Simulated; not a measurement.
# Ni2SnMn, revPBE with spin-orbit coupling: a self-consistent calculation at fixed positions

Program: an electronic-structure code (development build), plane waves with its own PAW datasets. The cell is strained, with displaced atoms. It was generated, and needn't be a real material.

## Input

Lengths are in Å, energies in eV and positions fractional. Keys for the starting density, mixing and convergence are left out.

```yaml
crystal:
  lattice:
    - [0.001126, 3.089054, 3.074781]
    - [3.079609, 0.004077, 3.07183]
    - [3.074929, 3.081423, 0.008757]
  atoms:
    - { symbol: Ni, position: [0.246902, 0.264623, 0.240218], spin: 2, spin_axis: [0.00026, 0.70874, 0.70547] }
    - { symbol: Ni, position: [0.66866, 0.774121, 0.78998], spin: 2, spin_axis: [0.00026, 0.70874, 0.70547] }
    - { symbol: Sn, position: [0.525711, 0.601348, 0.504003] }
    - { symbol: Mn, position: [0.942059, 0.057081, 0.975236], spin: 4.5, spin_axis: [0.00026, 0.70874, 0.70547] }
kpoints:
  mp_grid: { grid: [5, 5, 5], shift: [0.5, 0.0, 0.5] }
magnetization:
  noncollinear: true
  spin_orbit: true
scf:
  occupations: { method: fermi_dirac }
hamiltonian:
  pseudopotentials: { kind: paw_fr }
  xc: revpbe
basis:
  ecutwfc: 420
```

## Result

- Free energy: -21621.1293 eV per cell, -5405.2823 eV per atom (its zero depends on the PAW datasets)
- Energy extrapolated to zero smearing: -21621.0868 eV per cell
- Valence electrons: 65
- k-points at the start of the run: 125
- Spin: spinor wavefunctions
- Total spin moment of the cell: about (-1.5, 0.4, 3.8) μB

Electrons near each atom are the smooth valence density's integral over a sphere (radii in Å: Ni 1.38, Sn 1.40, Mn 1.40). The spheres may overlap, only waves up to 11 Å⁻¹ are summed, and the values aren't ionic charges. The spin moments are the program's own, under a smooth weight round each atom that overlaps its neighbours', so an atom can show some of a neighbour's spin and they needn't add up to the total.

| Atom | Electrons | Spin moment (x, y, z), μB |
|---|---|---|
| Ni 1 | 17.80 | -0.10, 0.03, 0.25 |
| Ni 2 | 17.94 | -0.09, 0.03, 0.23 |
| Sn 3 | 12.73 | 0.01, 0.00, -0.01 |
| Mn 4 | 14.36 | -1.21, 0.36, 3.10 |

Long-wave Fourier components of the smooth valence density, as its integral over the cell times exp(-iG·r), in electrons:

| h k l | d, Å | Re | Im |
|---|---|---|---|
| 1 1 1 | 3.558 | 6.70 | 8.75 |
| 1 0 0 | 3.556 | -5.48 | 3.68 |
| 0 1 0 | 3.551 | 4.05 | 1.43 |
| 0 0 1 | 3.544 | 6.49 | 1.57 |
| 1 0 1 | 3.083 | -9.82 | -0.97 |
| 0 1 1 | 3.077 | -9.63 | -1.45 |
| 1 1 0 | 3.069 | -10.4 | -9.82 |
| 2 1 1 | 2.179 | 30.5 | 5.86 |
| 1 -1 0 | 2.179 | 31.2 | 16.2 |
| 1 1 2 | 2.177 | 33.8 | -2.79 |
| 1 2 1 | 2.175 | 30.9 | -8.91 |
| 0 1 -1 | 2.171 | 33.9 | -7.88 |
| 1 0 -1 | 2.171 | 32.9 | 8.15 |
| 2 0 1 | 1.860 | 5.86 | 9.73 |

This state isn't known to be the ground state.
